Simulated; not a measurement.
# Mo2Cu2Li2O8, PBE +U: a self-consistent calculation at fixed positions

Program: an electronic-structure code (development build), plane waves with its own PAW datasets. The cell is a known structure type with other elements put in, at an estimated volume. It was generated, and needn't be a real material.

## Input

Lengths are in Å, energies in eV and positions fractional. Keys for the starting density, mixing and convergence are left out.

```yaml
crystal:
  lattice:
    - [0.0, 5.92086621, 0.0]
    - [5.75985122, 0.0, 0.0]
    - [2.87992561, 2.96043361, -4.45848376]
  atoms:
    - { symbol: Mo, position: [0.637, 0.387, 0.226] }
    - { symbol: Mo, position: [0.363, 0.613, 0.774] }
    - { symbol: Cu, position: [0.0, 0.0, 0.0] }
    - { symbol: Cu, position: [0.5, 0.0, 0.0] }
    - { symbol: Li, position: [0.0, 0.0, 0.5] }
    - { symbol: Li, position: [0.0, 0.5, 0.5] }
    - { symbol: O, position: [0.285, 0.275, 0.45] }
    - { symbol: O, position: [0.765, 0.275, 0.45] }
    - { symbol: O, position: [0.715, 0.725, 0.55] }
    - { symbol: O, position: [0.235, 0.725, 0.55] }
    - { symbol: O, position: [0.25, 0.23, 0.0] }
    - { symbol: O, position: [0.25, 0.77, 0.0] }
    - { symbol: O, position: [0.75, 0.23, 0.0] }
    - { symbol: O, position: [0.75, 0.77, 0.0] }
kpoints:
  mp_grid: { grid: [4, 4, 4], shift: [0.0, 0.0, 0.5] }
magnetization:
  spin_polarized: true
scf:
  occupations: { method: fermi_dirac }
hamiltonian:
  pseudopotentials: { kind: paw }
  xc: pbe
  hubbard:
    projectors: all-electron-ortho-atomic
    sites: [{ species: Cu, l: d, u_eff: 6.98 }]
basis:
  ecutwfc: 420
```

## Result

- Free energy: -28112.1765 eV per cell, -2008.0126 eV per atom (its zero depends on the PAW datasets)
- Energy extrapolated to zero smearing: -28112.1759 eV per cell
- Valence electrons: 120
- k-points at the start of the run: 32 (the crystal's symmetry wasn't imposed)
- Spin: collinear, with every site's spin moment under 0.01 μB

Electrons near each atom are the smooth valence density's integral over a sphere (radii in Å: Mo 1.40, Cu 1.40, Li 1.40, O 0.95). The spheres may overlap, only waves up to 11 Å⁻¹ are summed, and the values aren't ionic charges.

| Atom | Electrons |
|---|---|
| Mo 1 | 14.24 |
| Mo 2 | 14.24 |
| Cu 3 | 19.04 |
| Cu 4 | 19.04 |
| Li 5 | 3.09 |
| Li 6 | 3.09 |
| O 7 | 5.76 |
| O 8 | 5.76 |
| O 9 | 5.76 |
| O 10 | 5.76 |
| O 11 | 5.74 |
| O 12 | 5.74 |
| O 13 | 5.74 |
| O 14 | 5.74 |

Long-wave Fourier components of the smooth valence density, as its integral over the cell times exp(-iG·r), in electrons:

| h k l | d, Å | Re | Im |
|---|---|---|---|
| 1 0 1 | 4.933 | 10.6 | 0.00 |
| 1 0 0 | 4.933 | -10.6 | 0.00 |
| 0 1 0 | 4.838 | 17.2 | 0.00 |
| 0 1 1 | 4.838 | 17.2 | 0.00 |
| 0 0 1 | 4.458 | 32.9 | 0.00 |
| 1 1 2 | 3.029 | -15.3 | 0.00 |
| 1 -1 1 | 3.029 | -15.3 | 0.00 |
| 1 1 0 | 3.029 | 15.3 | 0.00 |
| 1 -1 -1 | 3.029 | 15.3 | 0.00 |
| 2 0 1 | 2.960 | 10.6 | 0.00 |
| 0 2 1 | 2.880 | 40.0 | 0.00 |
| 1 0 2 | 2.656 | 13.8 | 0.00 |
| 1 0 -1 | 2.656 | -13.8 | 0.00 |
| 0 1 2 | 2.641 | 44.1 | 0.00 |

This state isn't known to be the ground state.
